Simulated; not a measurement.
# Sm3As4Te4, PBE: a self-consistent calculation at fixed positions

Program: an electronic-structure code (development build), plane waves with its own PAW datasets. The cell is a crystal's, with a point defect. It was generated, and needn't be a real material.

## Input

Lengths are in Å, energies in eV and positions fractional. Keys for the starting density, mixing and convergence are left out.

```yaml
crystal:
  lattice:
    - [7.63985, 0.095009, -0.071388]
    - [0.050911, 4.117982, -0.111168]
    - [-0.093626, -0.272086, 9.997681]
  atoms:
    - { symbol: Sm, position: [0.23154, 0.238357, 0.342153] }
    - { symbol: Sm, position: [0.265396, 0.757936, 0.840365] }
    - { symbol: Sm, position: [0.735991, 0.260006, 0.158133] }
    - { symbol: As, position: [0.096539, 0.249775, 0.033589] }
    - { symbol: As, position: [0.408068, 0.741648, 0.542339] }
    - { symbol: As, position: [0.592853, 0.251647, 0.459079] }
    - { symbol: As, position: [0.906139, 0.754051, 0.963278] }
    - { symbol: Te, position: [0.079077, 0.252687, 0.652383] }
    - { symbol: Te, position: [0.407731, 0.75152, 0.14828] }
    - { symbol: Te, position: [0.588359, 0.25518, 0.852688] }
    - { symbol: Te, position: [0.917025, 0.743079, 0.350657] }
kpoints:
  mp_grid: { grid: [3, 5, 2], shift: [0.0, 0.5, 0.0] }
magnetization:
  spin_polarized: false
scf:
  occupations: { method: fermi_dirac }
  lower_state_search: "off"
hamiltonian:
  pseudopotentials: { kind: paw }
  xc: pbe
basis:
  ecutwfc: 420
```

## Result

- Free energy: -72073.2616 eV per cell, -6552.1147 eV per atom (its zero depends on the PAW datasets)
- Energy extrapolated to zero smearing: -72072.1200 eV per cell
- Valence electrons: 172
- k-points at the start of the run: 16
- Spin: not polarised

Electrons near each atom are the smooth valence density's integral over a sphere (radii in Å: Sm 1.40, As 1.40, Te 1.40). The spheres may overlap, only waves up to 11 Å⁻¹ are summed, and the values aren't ionic charges.

| Atom | Electrons |
|---|---|
| Sm 1 | 13.70 |
| Sm 2 | 13.69 |
| Sm 3 | 13.69 |
| As 4 | 13.99 |
| As 5 | 13.87 |
| As 6 | 13.85 |
| As 7 | 13.91 |
| Te 8 | 14.05 |
| Te 9 | 14.16 |
| Te 10 | 14.04 |
| Te 11 | 14.13 |

Long-wave Fourier components of the smooth valence density, as its integral over the cell times exp(-iG·r), in electrons:

| h k l | d, Å | Re | Im |
|---|---|---|---|
| 0 0 1 | 9.986 | 8.71 | -11.8 |
| 1 0 0 | 7.637 | -0.37 | -14.2 |
| 1 0 -1 | 6.119 | 2.28 | 7.74 |
| 1 0 1 | 6.015 | 23.7 | 5.51 |
| 0 0 2 | 4.993 | 14.3 | 11.6 |
| 1 0 -2 | 4.213 | 4.77 | 3.34 |
| 1 0 2 | 4.146 | -5.03 | 6.11 |
| 0 1 0 | 4.112 | -0.74 | -11.0 |
| 0 1 -1 | 3.877 | 1.97 | 5.30 |
| 2 0 0 | 3.819 | 7.89 | -1.85 |
| 0 1 1 | 3.733 | -0.42 | 5.45 |
| 1 1 0 | 3.658 | 11.5 | -3.03 |
| 2 0 -1 | 3.588 | -23.0 | -8.14 |
| 1 -1 0 | 3.585 | -10.2 | -0.74 |

This state isn't known to be the ground state.
